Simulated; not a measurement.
# NiS, r2SCAN +U: a self-consistent calculation at fixed positions

Program: an electronic-structure code (development build), plane waves with its own PAW datasets. The cell is a known structure type with other elements put in, at an estimated volume. It was generated, and needn't be a real material.

## Input

Lengths are in Å, energies in eV and positions fractional. Keys for the starting density, mixing and convergence are left out.

```yaml
crystal:
  lattice:
    - [0.0, 2.52477842, 2.52477842]
    - [2.52477842, 0.0, 2.52477842]
    - [2.52477842, 2.52477842, 0.0]
  atoms:
    - { symbol: Ni, position: [0.0, 0.0, 0.0], spin: 2.0 }
    - { symbol: S, position: [0.5, 0.5, 0.5] }
kpoints:
  mp_grid: { grid: [6, 6, 6], shift: [0.0, 0.0, 0.0] }
magnetization:
  spin_polarized: true
scf:
  occupations: { method: fermi_dirac, width: 0.0188 }
hamiltonian:
  pseudopotentials: { kind: paw }
  xc: r2scan
  hubbard:
    projectors: all-electron-ortho-atomic
    sites: [{ species: Ni, l: d, u_eff: 4.21 }]
basis:
  ecutwfc: 500
```

## Result

- Free energy: -6750.8158 eV per cell, -3375.4079 eV per atom (its zero depends on the PAW datasets)
- Energy extrapolated to zero smearing: -6750.8158 eV per cell
- Valence electrons: 24
- k-points at the start of the run: 16
- Spin: collinear
- Total spin moment of the cell: about 2.0 μB

Electrons near each atom are the smooth valence density's integral over a sphere (radii in Å: Ni 1.38, S 1.32). The spheres may overlap, only waves up to 11 Å⁻¹ are summed, and the values aren't ionic charges. The spin moments are the program's own, from other spheres that don't overlap.

| Atom | Electrons | Spin moment, μB |
|---|---|---|
| Ni 1 | 17.06 | 1.73 |
| S 2 | 5.47 | 0.20 |

Eigenvalues of the Hubbard occupation matrices (spin up; spin down):

- Ni 1 3d: 1.00 1.00 1.00 1.00 1.00; 0.16 0.16 1.00 1.00 1.00

Long-wave Fourier components of the smooth valence density, as the integral over the cell of the density times exp(-iG·r), in electrons:

| h k l | d, Å | Re | Im |
|---|---|---|---|
| 0 0 1 | 2.915 | 10.7 | 0.00 |
| 0 1 0 | 2.915 | 10.7 | 0.00 |
| 1 0 0 | 2.915 | 10.7 | 0.00 |
| 1 1 1 | 2.915 | 10.7 | 0.00 |
| 0 1 1 | 2.525 | 14.1 | 0.00 |
| 1 0 1 | 2.525 | 14.1 | 0.00 |
| 1 1 0 | 2.525 | 14.1 | 0.00 |
| 0 1 -1 | 1.785 | 9.88 | 0.00 |
| 1 0 -1 | 1.785 | 9.88 | 0.00 |
| 1 1 2 | 1.785 | 9.88 | 0.00 |
| 1 2 1 | 1.785 | 9.88 | 0.00 |
| 1 -1 0 | 1.785 | 9.88 | 0.00 |
| 2 1 1 | 1.785 | 9.88 | 0.00 |
| 0 1 2 | 1.522 | 8.05 | 0.00 |

This state isn't known to be the ground state.
